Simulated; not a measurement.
# HoGa, PBE: a self-consistent calculation at fixed positions

Program: an electronic-structure code (development build), plane waves with its own PAW datasets. The cell is a known structure type with other elements put in, then strained and with its atoms displaced. It was generated, and needn't be a real material.

## Input

Lengths are in Å, energies in eV and positions fractional. Keys for the starting density, mixing and convergence are left out.

```yaml
crystal:
  lattice:
    - [3.475244, -0.05951, -0.010855]
    - [-0.05951, 3.359131, -0.071468]
    - [-0.010855, -0.071468, 3.47801]
  atoms:
    - { symbol: Ho, position: [0.527798, 0.544693, 0.465277] }
    - { symbol: Ga, position: [0.960927, 0.984741, 0.027239] }
kpoints:
  mp_grid: { grid: [5, 5, 5], shift: [0.0, 0.0, 0.5] }
magnetization:
  spin_polarized: false
scf:
  occupations: { method: fermi_dirac }
  lower_state_search: "off"
hamiltonian:
  pseudopotentials: { kind: paw }
  xc: pbe
basis:
  ecutwfc: 420
```

## Result

- Free energy: -15100.6799 eV per cell, -7550.3399 eV per atom (its zero depends on the PAW datasets)
- Energy extrapolated to zero smearing: -15100.3760 eV per cell
- Valence electrons: 34
- k-points at the start of the run: 63
- Spin: not polarised

Electrons near each atom are the smooth valence density's integral over a sphere (radii in Å: Ho 1.40, Ga 1.40). The spheres may overlap, only waves up to 11 Å⁻¹ are summed, and the values aren't ionic charges.

| Atom | Electrons |
|---|---|
| Ho 1 | 19.16 |
| Ga 2 | 12.18 |

Long-wave Fourier components of the smooth valence density, as its integral over the cell times exp(-iG·r), in electrons:

| h k l | d, Å | Re | Im |
|---|---|---|---|
| 0 0 1 | 3.476 | -4.85 | -4.94 |
| 1 0 0 | 3.474 | -5.12 | 5.02 |
| 0 1 0 | 3.355 | -4.38 | 5.00 |
| 0 1 -1 | 2.466 | 18.0 | -3.43 |
| 1 0 -1 | 2.466 | 18.1 | -1.19 |
| 1 -1 0 | 2.457 | 19.5 | 2.44 |
| 1 0 1 | 2.448 | 19.5 | 1.11 |
| 1 1 0 | 2.372 | 17.5 | -2.32 |
| 0 1 1 | 2.365 | 19.0 | -1.29 |
| 1 -1 1 | 2.031 | -2.21 | -3.23 |
| 1 1 -1 | 1.992 | -1.44 | 9.26 |
| 1 -1 -1 | 1.982 | -2.86 | 3.20 |
| 1 1 1 | 1.928 | -2.24 | 3.26 |
| 0 0 2 | 1.738 | 12.8 | 1.23 |

This state isn't known to be the ground state.
